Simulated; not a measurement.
# Lu2Si2B7, PBE: a self-consistent calculation at fixed positions

Program: an electronic-structure code (development build), plane waves with its own PAW datasets. The cell is a known structure type with other elements put in, then strained and with its atoms displaced. It was generated, and needn't be a real material.

## Input

Lengths are in Å, energies in eV and positions fractional. Keys for the starting density, mixing and convergence are left out.

```yaml
crystal:
  lattice:
    - [3.274819, 4.289324, -0.021852]
    - [3.288236, -4.299598, 0.022289]
    - [0.921775, 0.021329, -4.436538]
  atoms:
    - { symbol: Lu, position: [0.688516, 0.300121, 0.50387] }
    - { symbol: Lu, position: [0.311317, 0.696559, 0.502048] }
    - { symbol: Si, position: [0.218183, 0.215112, 0.085843] }
    - { symbol: Si, position: [0.775762, 0.783232, 0.918793] }
    - { symbol: B, position: [0.384389, 0.388254, 0.788754] }
    - { symbol: B, position: [0.612999, 0.613541, 0.214076] }
    - { symbol: B, position: [0.994886, 0.995079, 0.001461] }
    - { symbol: B, position: [0.379018, 0.084583, 0.271105] }
    - { symbol: B, position: [0.915886, 0.613703, 0.718433] }
    - { symbol: B, position: [0.61542, 0.924348, 0.718161] }
    - { symbol: B, position: [0.096861, 0.383647, 0.285763] }
kpoints:
  mp_grid: { grid: [4, 4, 4], shift: [0.5, 0.5, 0.5] }
magnetization:
  spin_polarized: false
scf:
  occupations: { method: methfessel_paxton, width: 0.0872 }
  lower_state_search: "off"
hamiltonian:
  pseudopotentials: { kind: paw }
  xc: pbe
basis:
  ecutwfc: 420
```

## Result

- Free energy: -31789.4327 eV per cell, -2889.9484 eV per atom (its zero depends on the PAW datasets)
- Energy extrapolated to zero smearing: -31789.4334 eV per cell
- Valence electrons: 79
- k-points at the start of the run: 32
- Spin: not polarised

Electrons near each atom are the smooth valence density's integral over a sphere (radii in Å: Lu 1.40, Si 1.40, B 1.15). The spheres may overlap, only waves up to 11 Å⁻¹ are summed, and the values aren't ionic charges.

| Atom | Electrons |
|---|---|
| Lu 1 | 23.88 |
| Lu 2 | 23.93 |
| Si 3 | 6.29 |
| Si 4 | 6.18 |
| B 5 | 3.29 |
| B 6 | 3.30 |
| B 7 | 3.48 |
| B 8 | 3.25 |
| B 9 | 3.13 |
| B 10 | 3.25 |
| B 11 | 3.18 |

Long-wave Fourier components of the smooth valence density, as its integral over the cell times exp(-iG·r), in electrons:

| h k l | d, Å | Re | Im |
|---|---|---|---|
| 0 1 0 | 5.158 | -13.3 | -0.19 |
| 1 0 0 | 5.133 | -16.0 | -0.18 |
| 0 0 1 | 4.436 | -35.8 | 0.65 |
| 1 -1 0 | 4.294 | -22.6 | 0.44 |
| 1 0 1 | 3.677 | 12.1 | -0.18 |
| 0 1 1 | 3.660 | 10.9 | -0.09 |
| 1 1 0 | 3.213 | 28.9 | 0.55 |
| 0 1 -1 | 3.129 | 15.5 | 0.39 |
| 1 0 -1 | 3.107 | 17.8 | 0.27 |
| 1 -1 1 | 3.102 | 31.6 | -1.19 |
| 1 -1 -1 | 3.070 | 31.3 | 0.47 |
| 1 1 1 | 2.897 | -37.2 | 0.34 |
| 1 -2 0 | 2.620 | 26.5 | -0.54 |
| 2 -1 0 | 2.610 | 27.5 | -0.36 |

This state isn't known to be the ground state.
